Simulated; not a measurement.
# Pr4Pb2Zn10, a composed functional: a self-consistent calculation at fixed positions

Program: an electronic-structure code (development build), plane waves with its own PAW datasets. The cell is disordered. It was generated, and needn't be a real material.

## Input

Lengths are in Å, energies in eV and positions fractional. Keys for the starting density, mixing and convergence are left out.

```yaml
crystal:
  lattice:
    - [6.971413, 0.361847, -0.117106]
    - [1.391631, 8.329559, 0.583709]
    - [-0.136186, 1.500227, 6.556729]
  atoms:
    - { symbol: Pr, position: [0.840513, 0.899582, 0.992845] }
    - { symbol: Pr, position: [0.276044, 0.615785, 0.822409] }
    - { symbol: Pr, position: [0.701494, 0.745228, 0.529471] }
    - { symbol: Pr, position: [0.243632, 0.98884, 0.246902] }
    - { symbol: Pb, position: [0.287471, 0.281798, 0.44223] }
    - { symbol: Pb, position: [0.410493, 0.219324, 0.867783] }
    - { symbol: Zn, position: [0.672107, 0.244925, 0.531029] }
    - { symbol: Zn, position: [0.625262, 0.103738, 0.254105] }
    - { symbol: Zn, position: [0.945938, 0.994972, 0.552323] }
    - { symbol: Zn, position: [0.233129, 0.986487, 0.796139] }
    - { symbol: Zn, position: [0.519098, 0.714889, 0.129689] }
    - { symbol: Zn, position: [0.887384, 0.541305, 0.967031] }
    - { symbol: Zn, position: [0.029848, 0.286574, 0.732] }
    - { symbol: Zn, position: [0.916832, 0.467133, 0.359823] }
    - { symbol: Zn, position: [0.67928, 0.401064, 0.79269] }
    - { symbol: Zn, position: [0.615244, 0.411597, 0.152172] }
kpoints:
  mp_grid: { grid: [3, 3, 3], shift: [0.5, 0.5, 0.5] }
magnetization:
  spin_polarized: false
scf:
  occupations: { method: fermi_dirac, width: 0.138 }
  lower_state_search: "off"
hamiltonian:
  pseudopotentials: { kind: paw }
  xc: { exchange: { rpbe: 0.77, slater: 0.23 }, correlation: pbe }
basis:
  ecutwfc: 420
```

## Result

- Free energy: -84175.2486 eV per cell, -5260.9530 eV per atom (its zero depends on the PAW datasets)
- Energy extrapolated to zero smearing: -84173.6413 eV per cell
- Valence electrons: 200
- k-points at the start of the run: 14
- Spin: not polarised

Electrons near each atom are the smooth valence density's integral over a sphere (radii in Å: Pr 1.40, Pb 1.40, Zn 1.40). The spheres may overlap, only waves up to 11 Å⁻¹ are summed, and the values aren't ionic charges.

| Atom | Electrons |
|---|---|
| Pr 1 | 10.43 |
| Pr 2 | 10.42 |
| Pr 3 | 10.44 |
| Pr 4 | 10.47 |
| Pb 5 | 12.21 |
| Pb 6 | 12.32 |
| Zn 7 | 11.42 |
| Zn 8 | 11.39 |
| Zn 9 | 11.32 |
| Zn 10 | 11.36 |
| Zn 11 | 11.26 |
| Zn 12 | 11.32 |
| Zn 13 | 11.37 |
| Zn 14 | 11.28 |
| Zn 15 | 11.49 |
| Zn 16 | 11.46 |

Long-wave Fourier components of the smooth valence density, as its integral over the cell times exp(-iG·r), in electrons:

| h k l | d, Å | Re | Im |
|---|---|---|---|
| 0 1 0 | 7.900 | -2.37 | -27.2 |
| 1 0 0 | 6.792 | -8.51 | 19.2 |
| 0 0 1 | 6.425 | 2.91 | 9.44 |
| 0 1 1 | 5.913 | -2.41 | 15.7 |
| 1 1 0 | 5.861 | -0.71 | -13.6 |
| 1 0 -1 | 4.896 | -26.4 | -20.8 |
| 1 1 1 | 4.669 | 3.56 | 4.34 |
| 1 -1 0 | 4.647 | 5.34 | -27.7 |
| 1 0 1 | 4.468 | 1.00 | 13.3 |
| 0 1 -1 | 4.390 | -19.5 | 21.4 |
| 1 -1 -1 | 4.276 | -5.49 | -20.4 |
| 1 1 -1 | 4.056 | 0.23 | -14.3 |
| 0 2 0 | 3.950 | 4.99 | 9.74 |
| 0 2 1 | 3.921 | 11.9 | -15.2 |

This state isn't known to be the ground state.
